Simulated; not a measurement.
# NbRu, ωPBEh: a self-consistent calculation at fixed positions

Program: an electronic-structure code (development build), plane waves with its own PAW datasets. The cell is a known structure type with other elements put in, at an estimated volume. It was generated, and needn't be a real material.

## Input

Lengths are in Å, energies in eV and positions fractional. Keys for the starting density, mixing and convergence are left out.

```yaml
crystal:
  lattice:
    - [3.095335, 0.0, 0.0]
    - [0.0, 3.095335, 0.0]
    - [0.0, 0.0, 3.286691]
  atoms:
    - { symbol: Nb, position: [0.5, 0.5, 0.5] }
    - { symbol: Ru, position: [0.0, 0.0, 0.0] }
kpoints:
  mp_grid: { grid: [4, 4, 4], shift: [0, 0, 0] }
magnetization:
  spin_polarized: false
scf:
  occupations: { method: cold, width: 0.2018 }
hamiltonian:
  pseudopotentials: { kind: paw }
  xc: wpbeh
basis:
  ecutwfc: 420
```

## Result

The hybrid ran on the mesh above. Its free energy and density were then corrected to a 6×6×6 mesh, by adding the change that a PBE run showed between the two meshes.

- Free energy: -10431.7074 eV per cell, -5215.8537 eV per atom (its zero depends on the PAW datasets)
- Valence electrons: 29
- k-points at the start of the run: 18
- Spin: not polarised

Electrons near each atom are the smooth valence density's integral over a sphere (radii in Å: Nb 1.40, Ru 1.40). The spheres may overlap, only waves up to 11 Å⁻¹ are summed, and the values aren't ionic charges.

| Atom | Electrons |
|---|---|
| Nb 1 | 11.40 |
| Ru 2 | 15.38 |

Long-wave Fourier components of the smooth valence density, as its integral over the cell times exp(-iG·r), in electrons:

| h k l | d, Å | Re | Im |
|---|---|---|---|
| 0 0 1 | 3.287 | 3.02 | 0.00 |
| 0 1 0 | 3.095 | 3.00 | 0.00 |
| 1 0 0 | 3.095 | 3.00 | 0.00 |
| 0 1 1 | 2.253 | 11.4 | 0.00 |
| 0 1 -1 | 2.253 | 11.4 | 0.00 |
| 1 0 1 | 2.253 | 11.4 | 0.00 |
| 1 0 -1 | 2.253 | 11.4 | 0.00 |
| 1 1 0 | 2.189 | 10.9 | 0.00 |
| 1 -1 0 | 2.189 | 10.9 | 0.00 |
| 1 1 1 | 1.822 | 1.79 | 0.00 |
| 1 1 -1 | 1.822 | 1.79 | 0.00 |
| 1 -1 1 | 1.822 | 1.79 | 0.00 |
| 1 -1 -1 | 1.822 | 1.79 | 0.00 |
| 0 0 2 | 1.643 | 6.15 | 0.00 |

This state isn't known to be the ground state.
